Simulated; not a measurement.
# O2Ni2, LDA +U: a self-consistent calculation at fixed positions

Program: an electronic-structure code (development build), plane waves with its own PAW datasets. The cell is a known structure type with other elements put in, then strained and with its atoms displaced. It was generated, and needn't be a real material.

## Input

Lengths are in Å, energies in eV and positions fractional. Keys for the starting density, mixing and convergence are left out.

```yaml
crystal:
  lattice:
    - [0.028008, 2.62674, 2.592594]
    - [2.685601, -0.066064, 2.686666]
    - [2.637533, 2.672744, -0.017995]
  atoms:
    - { symbol: O, position: [0.147708, 0.086451, 0.121812] }
    - { symbol: O, position: [0.889295, 0.878119, 0.858572] }
    - { symbol: Ni, position: [0.402577, 0.369585, 0.371231] }
    - { symbol: Ni, position: [0.626192, 0.625735, 0.631311] }
kpoints:
  mp_grid: { grid: [6, 6, 6], shift: [0.0, 0.5, 0.5] }
magnetization:
  spin_polarized: false
scf:
  occupations: { method: fermi_dirac }
  lower_state_search: "off"
hamiltonian:
  pseudopotentials: { kind: paw }
  xc: lda
  hubbard:
    projectors: all-electron-ortho-atomic
    sites: [{ species: Ni, l: d, u_eff: 6.15 }]
basis:
  ecutwfc: 420
```

## Result

- Free energy: -12643.0418 eV per cell, -3160.7604 eV per atom (its zero depends on the PAW datasets)
- Energy extrapolated to zero smearing: -12642.9645 eV per cell
- Valence electrons: 48
- k-points at the start of the run: 108
- Spin: not polarised

Electrons near each atom are the smooth valence density's integral over a sphere (radii in Å: O 0.95, Ni 1.38). The spheres may overlap, only waves up to 11 Å⁻¹ are summed, and the values aren't ionic charges.

| Atom | Electrons |
|---|---|
| O 1 | 5.32 |
| O 2 | 5.32 |
| Ni 3 | 17.66 |
| Ni 4 | 17.67 |

Eigenvalues of the Hubbard occupation matrices (for one spin):

- Ni 3 3d: 0.75 0.83 0.85 0.99 0.99
- Ni 4 3d: 0.72 0.82 0.88 0.99 0.99

Long-wave Fourier components of the smooth valence density, as its integral over the cell times exp(-iG·r), in electrons:

| h k l | d, Å | Re | Im |
|---|---|---|---|
| 0 1 0 | 3.151 | -12.3 | 0.49 |
| 0 0 1 | 3.075 | -12.9 | 0.51 |
| 1 1 1 | 3.049 | 12.9 | -1.88 |
| 1 0 0 | 3.006 | -14.8 | 1.19 |
| 1 0 1 | 2.681 | 0.78 | -0.09 |
| 0 1 1 | 2.647 | -0.61 | 0.11 |
| 1 1 0 | 2.646 | 2.44 | -0.12 |
| 0 1 -1 | 1.924 | 25.7 | 0.73 |
| 1 2 1 | 1.899 | -25.3 | 0.53 |
| 1 -1 0 | 1.890 | 25.0 | -3.28 |
| 1 1 2 | 1.877 | -25.1 | 1.22 |
| 1 0 -1 | 1.845 | 24.6 | -2.51 |
| 2 1 1 | 1.845 | -24.4 | 3.70 |
| 1 -1 1 | 1.639 | -10.9 | 1.08 |

This state isn't known to be the ground state.
